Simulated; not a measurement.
# PtCoTe6, a composed functional +U: a self-consistent calculation at fixed positions

Program: an electronic-structure code (development build), plane waves with its own PAW datasets. The cell is a known structure type with other elements put in, at an estimated volume. It was generated, and needn't be a real material.

## Input

Lengths are in Å, energies in eV and positions fractional. Keys for the starting density, mixing and convergence are left out.

```yaml
crystal:
  lattice:
    - [6.863958, 0.0, 0.0]
    - [-3.431979, 5.944366, 0.0]
    - [0.0, -3.962906, 6.319412]
  atoms:
    - { symbol: Pt, position: [0.0, 0.0, 0.0] }
    - { symbol: Co, position: [0.5, 0.0, 0.5] }
    - { symbol: Te, position: [0.236, 0.876, 0.751] }
    - { symbol: Te, position: [0.875, 0.111, 0.751] }
    - { symbol: Te, position: [0.64, 0.515, 0.751] }
    - { symbol: Te, position: [0.764, 0.124, 0.249] }
    - { symbol: Te, position: [0.125, 0.889, 0.249] }
    - { symbol: Te, position: [0.36, 0.485, 0.249] }
kpoints:
  mp_grid: { grid: [3, 4, 3], shift: [0.5, 0.0, 0.5] }
magnetization:
  spin_polarized: false
scf:
  occupations: { method: gaussian, width: 0.1493 }
  lower_state_search: "off"
hamiltonian:
  pseudopotentials: { kind: paw }
  xc:
    exchange: { pbe: { weight: 1.0, kappa: 0.547, mu: 0.2652 } }
    correlation: { pbe: { weight: 1.0, beta: 0.0544 } }
  hubbard:
    projectors: all-electron-ortho-atomic
    sites: [{ species: Co, l: d, u_eff: 3.22 }]
basis:
  ecutwfc: 420
```

## Result

- Free energy: -59808.4391 eV per cell, -7476.0549 eV per atom (its zero depends on the PAW datasets)
- Energy extrapolated to zero smearing: -59808.3811 eV per cell
- Valence electrons: 131
- k-points at the start of the run: 19
- Spin: not polarised

Electrons near each atom are the smooth valence density's integral over a sphere (radii in Å: Pt 1.40, Co 1.39, Te 1.40). The spheres may overlap, only waves up to 11 Å⁻¹ are summed, and the values aren't ionic charges.

| Atom | Electrons |
|---|---|
| Pt 1 | 17.33 |
| Co 2 | 16.47 |
| Te 3 | 13.99 |
| Te 4 | 13.99 |
| Te 5 | 13.99 |
| Te 6 | 13.99 |
| Te 7 | 13.99 |
| Te 8 | 13.99 |

Eigenvalues of the Hubbard occupation matrices (for one spin):

- Co 2 3d: 0.60 0.61 0.93 0.93 0.94

Long-wave Fourier components of the smooth valence density, as its integral over the cell times exp(-iG·r), in electrons:

| h k l | d, Å | Re | Im |
|---|---|---|---|
| 0 0 1 | 6.319 | 0.62 | 0.00 |
| 1 0 0 | 5.672 | 4.13 | 0.00 |
| 1 -1 0 | 5.672 | 4.13 | 0.00 |
| 0 1 -1 | 5.672 | 4.13 | 0.00 |
| 1 0 -1 | 5.036 | 42.2 | 0.00 |
| 1 -1 1 | 5.036 | 42.2 | 0.00 |
| 0 1 0 | 5.036 | 42.2 | 0.00 |
| 1 0 1 | 3.706 | 16.1 | 0.00 |
| 1 -1 -1 | 3.706 | 16.1 | 0.00 |
| 0 1 -2 | 3.706 | 16.1 | 0.00 |
| 2 -1 0 | 3.432 | -2.96 | 0.00 |
| 1 1 -1 | 3.432 | -2.96 | 0.00 |
| 1 -2 1 | 3.432 | -2.96 | 0.00 |
| 0 1 1 | 3.197 | -4.54 | 0.00 |

This state isn't known to be the ground state.
